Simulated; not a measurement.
# FeCr, LDA: a self-consistent calculation at fixed positions

Program: an electronic-structure code (development build), plane waves with its own PAW datasets. The cell is a known structure type with other elements put in, at an estimated volume. It was generated, and needn't be a real material.

## Input

Lengths are in Å, energies in eV and positions fractional. Keys for the starting density, mixing and convergence are left out.

```yaml
crystal:
  lattice:
    - [2.49794379, 0.0, 0.0]
    - [0.0, 2.49794379, 0.0]
    - [0.0, 0.0, 3.53262598]
  atoms:
    - { symbol: Fe, position: [0.0, 0.0, 0.0], spin: 3.5, spin_axis: [0.0, 0.0, 1.0] }
    - { symbol: Cr, position: [0.5, 0.5, 0.5], spin: 2.63, spin_axis: [0.86603, 0.0, -0.5] }
kpoints:
  mp_grid: { grid: [7, 7, 5], shift: [0.5, 0.5, 0.0] }
magnetization:
  noncollinear: true
  spin_orbit: false
scf:
  occupations: { method: fermi_dirac }
hamiltonian:
  pseudopotentials: { kind: paw }
  xc: lda
basis:
  ecutwfc: 420
```

## Result

The moments were held by a constraint that the input above leaves out: spin_locking {"lock_directions": true}.

- Free energy: -7742.8850 eV per cell, -3871.4425 eV per atom (its zero depends on the PAW datasets)
- Energy extrapolated to zero smearing: -7742.8295 eV per cell
- Valence electrons: 30
- k-points at the start of the run: 30
- Spin: spinor wavefunctions, with every site's spin moment under 0.01 μB

Electrons near each atom are the smooth valence density's integral over a sphere (radii in Å: Fe 1.40, Cr 1.40). The spheres may overlap, only waves up to 11 Å⁻¹ are summed, and the values aren't ionic charges.

| Atom | Electrons |
|---|---|
| Fe 1 | 16.35 |
| Cr 2 | 14.01 |

Long-wave Fourier components of the smooth valence density, as the integral over the cell of the density times exp(-iG·r), in electrons:

| h k l | d, Å | Re | Im |
|---|---|---|---|
| 0 0 1 | 3.533 | 2.10 | 0.00 |
| 0 1 0 | 2.498 | 2.00 | 0.00 |
| 1 0 0 | 2.498 | 2.00 | 0.00 |
| 0 1 1 | 2.040 | 15.2 | 0.00 |
| 0 1 -1 | 2.040 | 15.2 | 0.00 |
| 1 0 1 | 2.040 | 15.2 | 0.00 |
| 1 0 -1 | 2.040 | 15.2 | 0.00 |
| 1 1 0 | 1.766 | 12.9 | 0.00 |
| 1 -1 0 | 1.766 | 12.9 | 0.00 |
| 0 0 2 | 1.766 | 12.9 | 0.00 |
| 1 1 1 | 1.580 | 1.53 | 0.00 |
| 1 1 -1 | 1.580 | 1.53 | 0.00 |
| 1 -1 1 | 1.580 | 1.53 | 0.00 |
| 1 -1 -1 | 1.580 | 1.53 | 0.00 |
